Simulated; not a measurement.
# Cs2Ag5Se4Ru, PBE: a self-consistent calculation at fixed positions

Program: an electronic-structure code (development build), plane waves with its own PAW datasets. The cell is a crystal's, with a point defect. It was generated, and needn't be a real material.

## Input

Lengths are in Å, energies in eV and positions fractional. Keys for the starting density, mixing and convergence are left out.

```yaml
crystal:
  lattice:
    - [-0.007161, 4.494006, -0.041464]
    - [8.12833, -2.260502, 0.07226]
    - [3.342824, 0.072767, -8.399278]
  atoms:
    - { symbol: Cs, position: [0.144263, 0.277549, 0.953132] }
    - { symbol: Cs, position: [0.883893, 0.714952, 0.046713] }
    - { symbol: Ag, position: [0.592671, 0.191396, 0.362202] }
    - { symbol: Ag, position: [0.435692, 0.851855, 0.609518] }
    - { symbol: Se, position: [0.562007, 0.037647, 0.771922] }
    - { symbol: Se, position: [0.472017, 0.950156, 0.225898] }
    - { symbol: Ag, position: [0.062287, 0.117153, 0.586257] }
    - { symbol: Ru, position: [0.93058, 0.870345, 0.404096] }
    - { symbol: Se, position: [0.182067, 0.379676, 0.296222] }
    - { symbol: Se, position: [0.797376, 0.610952, 0.672501] }
    - { symbol: Ag, position: [0.673223, 0.40531, 0.551694] }
    - { symbol: Ag, position: [0.320125, 0.638602, 0.438414] }
kpoints:
  mp_grid: { grid: [4, 3, 2], shift: [0.0, 0.0, 0.5] }
magnetization:
  spin_polarized: false
scf:
  occupations: { method: fermi_dirac }
  lower_state_search: "off"
hamiltonian:
  pseudopotentials: { kind: paw }
  xc: pbe
total_charge: -1
basis:
  ecutwfc: 420
```

## Result

- Free energy: -77040.8790 eV per cell, -6420.0733 eV per atom (its zero depends on the PAW datasets)
- Energy extrapolated to zero smearing: -77040.7653 eV per cell
- Valence electrons: 194
- k-points at the start of the run: 12
- Spin: not polarised

Electrons near each atom are the smooth valence density's integral over a sphere (radii in Å: Cs 1.40, Ag 1.40, Se 1.40, Ru 1.40). The spheres may overlap, only waves up to 11 Å⁻¹ are summed, and the values aren't ionic charges.

| Atom | Electrons |
|---|---|
| Cs 1 | 6.73 |
| Cs 2 | 6.73 |
| Ag 3 | 18.11 |
| Ag 4 | 18.19 |
| Se 5 | 15.10 |
| Se 6 | 15.07 |
| Ag 7 | 18.09 |
| Ru 8 | 14.97 |
| Se 9 | 15.04 |
| Se 10 | 15.18 |
| Ag 11 | 18.17 |
| Ag 12 | 18.15 |

Long-wave Fourier components of the smooth valence density, as its integral over the cell times exp(-iG·r), in electrons:

| h k l | d, Å | Re | Im |
|---|---|---|---|
| 0 0 1 | 8.419 | -79.3 | -3.64 |
| 0 1 0 | 7.568 | 17.7 | 0.52 |
| 0 1 1 | 7.046 | -4.66 | -0.12 |
| 0 1 -1 | 4.823 | 10.2 | -6.09 |
| 0 1 2 | 4.426 | -5.35 | 4.64 |
| 1 -1 0 | 4.319 | -18.7 | 1.60 |
| 1 0 0 | 4.296 | -24.1 | 4.14 |
| 0 0 2 | 4.210 | -0.02 | -4.44 |
| 0 2 1 | 4.045 | 23.5 | 12.9 |
| 1 0 1 | 4.029 | -10.8 | -1.98 |
| 1 -1 -1 | 3.985 | -10.9 | -1.83 |
| 0 2 0 | 3.784 | 4.80 | 1.75 |
| 1 -1 1 | 3.715 | 14.3 | 6.86 |
| 1 0 -1 | 3.652 | 28.6 | -3.21 |

This state isn't known to be the ground state.
